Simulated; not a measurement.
# B2SiTi6, r2SCAN: a self-consistent calculation at fixed positions

Program: an electronic-structure code (development build), plane waves with its own PAW datasets. The cell is a crystal's, with a point defect. It was generated, and needn't be a real material.

## Input

Lengths are in Å, energies in eV and positions fractional. Keys for the starting density, mixing and convergence are left out.

```yaml
crystal:
  lattice:
    - [3.139352, 5.574096, -0.031877]
    - [-3.46048, 5.7595, -0.03163]
    - [-0.000121, -0.017993, 3.275573]
  atoms:
    - { symbol: B, position: [0.327465, 0.302553, 0.561779] }
    - { symbol: Si, position: [0.672092, 0.647566, 0.512096] }
    - { symbol: Ti, position: [0.581458, 0.39077, 0.928251] }
    - { symbol: Ti, position: [0.403956, 0.023614, 0.996343] }
    - { symbol: Ti, position: [0.001996, 0.614035, 0.934861] }
    - { symbol: Ti, position: [0.248554, 0.758932, 0.58993] }
    - { symbol: Ti, position: [0.772909, 0.005857, 0.469045] }
    - { symbol: Ti, position: [0.013757, 0.225387, 0.516794] }
    - { symbol: B, position: [0.030916, 0.978629, 0.937178] }
kpoints:
  mp_grid: { grid: [3, 3, 6], shift: [0.0, 0.0, 0.5] }
magnetization:
  spin_polarized: false
scf:
  occupations: { method: methfessel_paxton, width: 0.1396 }
  lower_state_search: "off"
hamiltonian:
  pseudopotentials: { kind: paw }
  xc: r2scan
basis:
  ecutwfc: 500
```

## Result

- Free energy: -15980.4255 eV per cell, -1775.6028 eV per atom (its zero depends on the PAW datasets)
- Energy extrapolated to zero smearing: -15980.4240 eV per cell
- Valence electrons: 82
- k-points at the start of the run: 27
- Spin: not polarised

Electrons near each atom are the smooth valence density's integral over a sphere (radii in Å: B 1.15, Si 1.40, Ti 1.40). The spheres may overlap, only waves up to 11 Å⁻¹ are summed, and the values aren't ionic charges.

| Atom | Electrons |
|---|---|
| B 1 | 2.77 |
| Si 2 | 3.74 |
| Ti 3 | 11.05 |
| Ti 4 | 11.07 |
| Ti 5 | 11.04 |
| Ti 6 | 11.60 |
| Ti 7 | 11.26 |
| Ti 8 | 11.30 |
| B 9 | 3.32 |

Long-wave Fourier components of the smooth valence density, as its integral over the cell times exp(-iG·r), in electrons:

| h k l | d, Å | Re | Im |
|---|---|---|---|
| 0 1 0 | 5.841 | 6.88 | -1.23 |
| 1 1 0 | 5.660 | 5.62 | 2.53 |
| 1 0 0 | 5.562 | 4.59 | -2.06 |
| 1 2 0 | 3.357 | -12.3 | -1.21 |
| 1 -1 0 | 3.296 | -9.37 | -3.94 |
| 0 0 1 | 3.275 | -1.55 | 11.8 |
| 2 1 0 | 3.198 | -12.5 | 1.60 |
| 0 2 0 | 2.921 | 2.38 | -3.82 |
| 0 1 -1 | 2.863 | -6.30 | 5.91 |
| 0 1 1 | 2.851 | -11.5 | -3.99 |
| 1 1 -1 | 2.849 | -9.71 | -1.79 |
| 2 2 0 | 2.830 | 5.86 | 1.06 |
| 1 0 -1 | 2.830 | -14.8 | -2.08 |
| 1 1 1 | 2.821 | -10.3 | 7.14 |

This state isn't known to be the ground state.
